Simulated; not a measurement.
# MgN2Be2, a composed functional: a self-consistent calculation at fixed positions

Program: an electronic-structure code (development build), plane waves with its own PAW datasets. The cell is strained, with displaced atoms. It was generated, and needn't be a real material.

## Input

Lengths are in Å, energies in eV and positions fractional. Keys for the starting density, mixing and convergence are left out.

```yaml
crystal:
  lattice:
    - [1.550491, 2.412999, -0.058446]
    - [-1.560441, 2.418744, -0.038]
    - [-0.035201, -0.095868, 4.821086]
  atoms:
    - { symbol: Mg, position: [0.969103, 0.995659, 0.023138] }
    - { symbol: "N", position: [0.328673, 0.342843, 0.282909] }
    - { symbol: "N", position: [0.687585, 0.666948, 0.715759] }
    - { symbol: Be, position: [0.318472, 0.296323, 0.616218] }
    - { symbol: Be, position: [0.66949, 0.687181, 0.382941] }
kpoints:
  mp_grid: { grid: [7, 7, 4], shift: [0.0, 0.0, 0.0] }
magnetization:
  spin_polarized: false
scf:
  occupations: { method: fermi_dirac }
  lower_state_search: "off"
hamiltonian:
  pseudopotentials: { kind: paw }
  xc: { exchange: slater, correlation: none }
basis:
  ecutwfc: 420
```

## Result

- Free energy: -2766.4151 eV per cell, -553.2830 eV per atom (its zero depends on the PAW datasets)
- Energy extrapolated to zero smearing: -2766.4151 eV per cell
- Valence electrons: 24
- k-points at the start of the run: 99
- Spin: not polarised

Electrons near each atom are the smooth valence density's integral over a sphere (radii in Å: Mg 1.40, N 1.02, Be 1.31). The spheres may overlap, only waves up to 11 Å⁻¹ are summed, and the values aren't ionic charges.

| Atom | Electrons |
|---|---|
| Mg 1 | 9.93 |
| N 2 | 5.20 |
| N 3 | 5.15 |
| Be 4 | 4.02 |
| Be 5 | 4.16 |

Long-wave Fourier components of the smooth valence density, as the integral over the cell of the density times exp(-iG·r), in electrons:

| h k l | d, Å | Re | Im |
|---|---|---|---|
| 0 0 1 | 4.818 | 4.70 | -1.21 |
| 0 1 0 | 2.620 | 3.12 | 0.28 |
| 1 0 0 | 2.610 | 3.51 | 1.43 |
| 1 1 0 | 2.414 | 2.76 | 1.65 |
| 0 0 2 | 2.409 | 1.09 | -1.90 |
| 1 0 -1 | 2.328 | 11.1 | 1.79 |
| 0 1 -1 | 2.311 | 11.1 | 0.87 |
| 0 1 1 | 2.292 | 2.81 | -0.61 |
| 1 0 1 | 2.264 | 2.52 | 0.52 |
| 1 1 -1 | 2.194 | 2.67 | 2.53 |
| 1 1 1 | 2.125 | 10.3 | 0.12 |
| 1 0 -2 | 1.800 | 4.82 | 2.52 |
| 0 1 -2 | 1.782 | 5.48 | 1.68 |
| 0 1 2 | 1.765 | 7.68 | -1.43 |

This state isn't known to be the ground state.
